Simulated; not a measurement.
# Mn8Si8, PBE: a self-consistent calculation at fixed positions

Program: an electronic-structure code (development build), plane waves with its own PAW datasets. The cell matches entry 9013970 of the Crystallography Open Database, at 1.032 times its volume per atom.

## Input

Lengths are in Å, energies in eV and positions fractional. Keys for the starting density, mixing and convergence are left out.

```yaml
crystal:
  lattice:
    - [4.6040606, 4.6040606, 0.0]
    - [0.0, 4.6040606, 4.6040606]
    - [4.6040606, 0.0, 4.6040606]
  atoms:
    - { symbol: Mn, position: [0.06975, 0.06975, 0.06975], spin: 4.5 }
    - { symbol: Mn, position: [0.56975, 0.56975, 0.56975], spin: 4.5 }
    - { symbol: Mn, position: [0.29075, 0.56975, 0.06975], spin: 4.5 }
    - { symbol: Mn, position: [0.79075, 0.06975, 0.56975], spin: 4.5 }
    - { symbol: Mn, position: [0.06975, 0.29075, 0.56975], spin: -4.5 }
    - { symbol: Mn, position: [0.56975, 0.79075, 0.06975], spin: -4.5 }
    - { symbol: Mn, position: [0.06975, 0.56975, 0.79075], spin: -4.5 }
    - { symbol: Mn, position: [0.56975, 0.06975, 0.29075], spin: -4.5 }
    - { symbol: Si, position: [0.4237, 0.4237, 0.4237], spin: 0.0 }
    - { symbol: Si, position: [0.9237, 0.9237, 0.9237], spin: 0.0 }
    - { symbol: Si, position: [0.2289, 0.9237, 0.4237], spin: 0.0 }
    - { symbol: Si, position: [0.7289, 0.4237, 0.9237], spin: 0.0 }
    - { symbol: Si, position: [0.4237, 0.2289, 0.9237], spin: 0.0 }
    - { symbol: Si, position: [0.9237, 0.7289, 0.4237], spin: 0.0 }
    - { symbol: Si, position: [0.4237, 0.9237, 0.7289], spin: 0.0 }
    - { symbol: Si, position: [0.9237, 0.4237, 0.2289], spin: 0.0 }
kpoints:
  mp_grid: { grid: [4, 4, 4], shift: [0.0, 0.0, 0.0] }
magnetization:
  spin_polarized: true
scf:
  occupations: { method: fermi_dirac }
hamiltonian:
  pseudopotentials: { kind: paw }
  xc: pbe
basis:
  ecutwfc: 420
```

## Result

- Free energy: -36284.2876 eV per cell, -2267.7680 eV per atom (its zero depends on the PAW datasets)
- Energy extrapolated to zero smearing: -36284.0884 eV per cell
- Valence electrons: 152
- k-points at the start of the run: 24
- Spin: collinear
- Total spin moment of the cell: about -8.4 μB

Electrons near each atom are the smooth valence density's integral over a sphere (radii in Å: Mn 1.40, Si 1.40). The spheres may overlap, only waves up to 11 Å⁻¹ are summed, and the values aren't ionic charges. The spin moments are the program's own, from other spheres that don't overlap.

| Atom | Electrons | Spin moment, μB |
|---|---|---|
| Mn 1 | 15.02 | -1.09 |
| Mn 2 | 15.02 | -1.09 |
| Mn 3 | 15.02 | -1.09 |
| Mn 4 | 15.02 | -1.09 |
| Mn 5 | 15.02 | -1.09 |
| Mn 6 | 15.02 | -1.09 |
| Mn 7 | 15.02 | -1.09 |
| Mn 8 | 15.02 | -1.09 |
| Si 9 | 3.79 | 0.05 |
| Si 10 | 3.79 | 0.05 |
| Si 11 | 3.79 | 0.05 |
| Si 12 | 3.79 | 0.05 |
| Si 13 | 3.79 | 0.05 |
| Si 14 | 3.79 | 0.05 |
| Si 15 | 3.79 | 0.05 |
| Si 16 | 3.79 | 0.05 |

Long-wave Fourier components of the smooth valence density, as its integral over the cell times exp(-iG·r), in electrons:

| h k l | d, Å | Re | Im |
|---|---|---|---|
| 0 1 -1 | 3.256 | 0.00 | 38.2 |
| 1 0 -1 | 3.256 | 0.00 | -38.2 |
| 1 1 2 | 3.256 | 0.00 | -38.2 |
| 1 2 1 | 3.256 | 0.00 | -38.2 |
| 1 -1 0 | 3.256 | 0.00 | 38.2 |
| 2 1 1 | 3.256 | 0.00 | -38.2 |
| 0 0 2 | 2.658 | 21.3 | -31.7 |
| 0 2 0 | 2.658 | 21.3 | -31.7 |
| 2 0 0 | 2.658 | 21.3 | -31.7 |
| 2 2 2 | 2.658 | 21.3 | 31.7 |
| 0 2 2 | 2.302 | -13.1 | 0.00 |
| 2 0 2 | 2.302 | -13.1 | 0.00 |
| 2 2 0 | 2.302 | -13.1 | 0.00 |
| 1 2 3 | 2.059 | -46.8 | 0.00 |

This state isn't known to be the ground state.
